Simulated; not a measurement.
# HSiPCa, r2SCAN: a self-consistent calculation at fixed positions

Program: an electronic-structure code (development build), plane waves with its own PAW datasets. The cell is a known structure type with other elements put in, then strained and with its atoms displaced. It was generated, and needn't be a real material.

## Input

Lengths are in Å, energies in eV and positions fractional. Keys for the starting density, mixing and convergence are left out.

```yaml
crystal:
  lattice:
    - [4.170514, -0.035638, 0.023496]
    - [-2.116121, 3.535804, -0.017639]
    - [0.027354, -0.00792, 4.759762]
  atoms:
    - { symbol: H, position: [0.678222, 0.324186, 0.946048] }
    - { symbol: Si, position: [0.340884, 0.686114, 0.409465] }
    - { symbol: P, position: [0.664395, 0.320639, 0.585977] }
    - { symbol: Ca, position: [0.001489, 0.024759, 0.965348] }
kpoints:
  mp_grid: { grid: [5, 5, 4], shift: [0.5, 0.5, 0.0] }
magnetization:
  spin_polarized: false
scf:
  occupations: { method: cold, width: 0.2612 }
  lower_state_search: "off"
hamiltonian:
  pseudopotentials: { kind: paw }
  xc: r2scan
basis:
  ecutwfc: 500
```

## Result

- Free energy: -3235.8907 eV per cell, -808.9727 eV per atom (its zero depends on the PAW datasets)
- Energy extrapolated to zero smearing: -3235.8887 eV per cell
- Valence electrons: 20
- k-points at the start of the run: 51
- Spin: not polarised

Electrons near each atom are the smooth valence density's integral over a sphere (radii in Å: H 0.66, Si 1.40, P 1.39, Ca 1.40). The spheres may overlap, only waves up to 11 Å⁻¹ are summed, and the values aren't ionic charges.

| Atom | Electrons |
|---|---|
| H 1 | 0.66 |
| Si 2 | 3.17 |
| P 3 | 4.57 |
| Ca 4 | 8.44 |

Long-wave Fourier components of the smooth valence density, as its integral over the cell times exp(-iG·r), in electrons:

| h k l | d, Å | Re | Im |
|---|---|---|---|
| 0 0 1 | 4.760 | 3.23 | 2.29 |
| 1 -1 0 | 3.615 | 3.58 | -0.33 |
| 1 0 0 | 3.560 | 3.90 | 1.34 |
| 0 1 0 | 3.518 | 4.26 | -2.36 |
| 1 -1 1 | 2.895 | 7.06 | 1.66 |
| 1 -1 -1 | 2.863 | 4.87 | -0.08 |
| 1 0 1 | 2.862 | 4.77 | 0.91 |
| 1 0 -1 | 2.840 | 7.24 | -0.95 |
| 0 1 -1 | 2.833 | 4.16 | -1.74 |
| 0 1 1 | 2.825 | 7.16 | 0.09 |
| 0 0 2 | 2.380 | 5.02 | 1.61 |
| 2 -1 0 | 2.085 | 4.75 | 0.39 |
| 1 -2 0 | 2.059 | 4.48 | 0.96 |
| 1 1 0 | 2.029 | 4.45 | -0.58 |

This state isn't known to be the ground state.
